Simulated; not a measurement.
# Tm3In3Mg3, PBE: a self-consistent calculation at fixed positions

Program: an electronic-structure code (development build), plane waves with its own PAW datasets. The cell is a known structure type with other elements put in, then strained and with its atoms displaced. It was generated, and needn't be a real material.

## Input

Lengths are in Å, energies in eV and positions fractional. Keys for the starting density, mixing and convergence are left out.

```yaml
crystal:
  lattice:
    - [3.702388, 6.529192, -0.090903]
    - [-3.707937, 6.532396, -0.00088]
    - [-0.055612, -0.032736, 4.678497]
  atoms:
    - { symbol: Tm, position: [0.57931, 0.458602, 0.985088] }
    - { symbol: Tm, position: [0.406317, 0.017085, 0.978882] }
    - { symbol: Tm, position: [0.991928, 0.588632, 0.972728] }
    - { symbol: In, position: [0.982407, 0.018212, 0.940472] }
    - { symbol: Mg, position: [0.198852, 0.786744, 0.522116] }
    - { symbol: Mg, position: [0.788808, 0.95609, 0.497453] }
    - { symbol: Mg, position: [0.9888, 0.228315, 0.512698] }
    - { symbol: In, position: [0.266368, 0.373914, 0.50757] }
    - { symbol: In, position: [0.671733, 0.623424, 0.529928] }
kpoints:
  mp_grid: { grid: [3, 3, 4], shift: [0.5, 0.0, 0.5] }
magnetization:
  spin_polarized: false
scf:
  occupations: { method: fermi_dirac }
  lower_state_search: "off"
hamiltonian:
  pseudopotentials: { kind: paw }
  xc: pbe
basis:
  ecutwfc: 420
```

## Result

- Free energy: -61300.3338 eV per cell, -6811.1482 eV per atom (its zero depends on the PAW datasets)
- Energy extrapolated to zero smearing: -61299.7181 eV per cell
- Valence electrons: 138
- k-points at the start of the run: 18
- Spin: not polarised

Electrons near each atom are the smooth valence density's integral over a sphere (radii in Å: Tm 1.40, In 1.40, Mg 1.40). The spheres may overlap, only waves up to 11 Å⁻¹ are summed, and the values aren't ionic charges.

| Atom | Electrons |
|---|---|
| Tm 1 | 20.88 |
| Tm 2 | 20.80 |
| Tm 3 | 20.91 |
| In 4 | 11.76 |
| Mg 5 | 9.09 |
| Mg 6 | 8.99 |
| Mg 7 | 9.14 |
| In 8 | 11.59 |
| In 9 | 11.71 |

Long-wave Fourier components of the smooth valence density, as its integral over the cell times exp(-iG·r), in electrons:

| h k l | d, Å | Re | Im |
|---|---|---|---|
| 1 1 0 | 6.530 | -4.86 | -5.67 |
| 0 1 0 | 6.447 | -9.90 | 4.31 |
| 1 0 0 | 6.441 | 4.11 | 0.25 |
| 0 0 1 | 4.677 | 21.2 | 15.5 |
| 1 0 -1 | 3.836 | -11.3 | -2.16 |
| 1 1 -1 | 3.828 | -8.05 | -3.85 |
| 0 1 1 | 3.811 | -5.44 | 0.26 |
| 1 1 1 | 3.777 | -4.09 | -2.48 |
| 0 1 -1 | 3.761 | -1.82 | -0.04 |
| 1 2 0 | 3.755 | -8.22 | -7.17 |
| 2 1 0 | 3.752 | 2.62 | 29.9 |
| 1 0 1 | 3.736 | -11.2 | 3.87 |
| 1 -1 0 | 3.704 | 6.97 | -18.0 |
| 2 2 0 | 3.265 | 25.6 | -13.8 |

This state isn't known to be the ground state.
